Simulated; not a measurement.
# GdN, PBE: a self-consistent calculation at fixed positions

Program: an electronic-structure code (development build), plane waves with its own PAW datasets. The cell matches entry 9008638 of the Crystallography Open Database, at 0.971 times its volume per atom.

## Input

Lengths are in Å, energies in eV and positions fractional. Keys for the starting density, mixing and convergence are left out.

```yaml
crystal:
  lattice:
    - [0.0, 2.475041, 2.475041]
    - [2.475041, 0.0, 2.475041]
    - [2.475041, 2.475041, 0.0]
  atoms:
    - { symbol: Gd, position: [0.0, 0.0, 0.0] }
    - { symbol: "N", position: [0.5, 0.5, 0.5] }
kpoints:
  mp_grid: { grid: [6, 6, 6], shift: [0.0, 0.0, 0.0] }
magnetization:
  spin_polarized: false
scf:
  occupations: { method: methfessel_paxton, width: 0.0262 }
  lower_state_search: "off"
hamiltonian:
  pseudopotentials: { kind: paw }
  xc: pbe
basis:
  ecutwfc: 420
```

## Result

- Free energy: -9711.6018 eV per cell, -4855.8009 eV per atom (its zero depends on the PAW datasets)
- Energy extrapolated to zero smearing: -9711.6017 eV per cell
- Valence electrons: 23
- k-points at the start of the run: 16
- Spin: not polarised

Electrons near each atom are the smooth valence density's integral over a sphere (radii in Å: Gd 1.40, N 1.02). The spheres may overlap, only waves up to 11 Å⁻¹ are summed, and the values aren't ionic charges.

| Atom | Electrons |
|---|---|
| Gd 1 | 15.96 |
| N 2 | 4.76 |

Long-wave Fourier components of the smooth valence density, as its integral over the cell times exp(-iG·r), in electrons:

| h k l | d, Å | Re | Im |
|---|---|---|---|
| 0 0 1 | 2.858 | 6.74 | 0.00 |
| 0 1 0 | 2.858 | 6.74 | 0.00 |
| 1 0 0 | 2.858 | 6.74 | 0.00 |
| 1 1 1 | 2.858 | 6.74 | 0.00 |
| 0 1 1 | 2.475 | 11.6 | 0.00 |
| 1 0 1 | 2.475 | 11.6 | 0.00 |
| 1 1 0 | 2.475 | 11.6 | 0.00 |
| 0 1 -1 | 1.750 | 6.65 | 0.00 |
| 1 0 -1 | 1.750 | 6.65 | 0.00 |
| 1 1 2 | 1.750 | 6.65 | 0.00 |
| 1 2 1 | 1.750 | 6.65 | 0.00 |
| 1 -1 0 | 1.750 | 6.65 | 0.00 |
| 2 1 1 | 1.750 | 6.65 | 0.00 |
| 0 1 2 | 1.492 | 2.62 | 0.00 |

A later search on this cell and these settings reached a state 11 meV per atom lower, so the state above isn't the ground state.
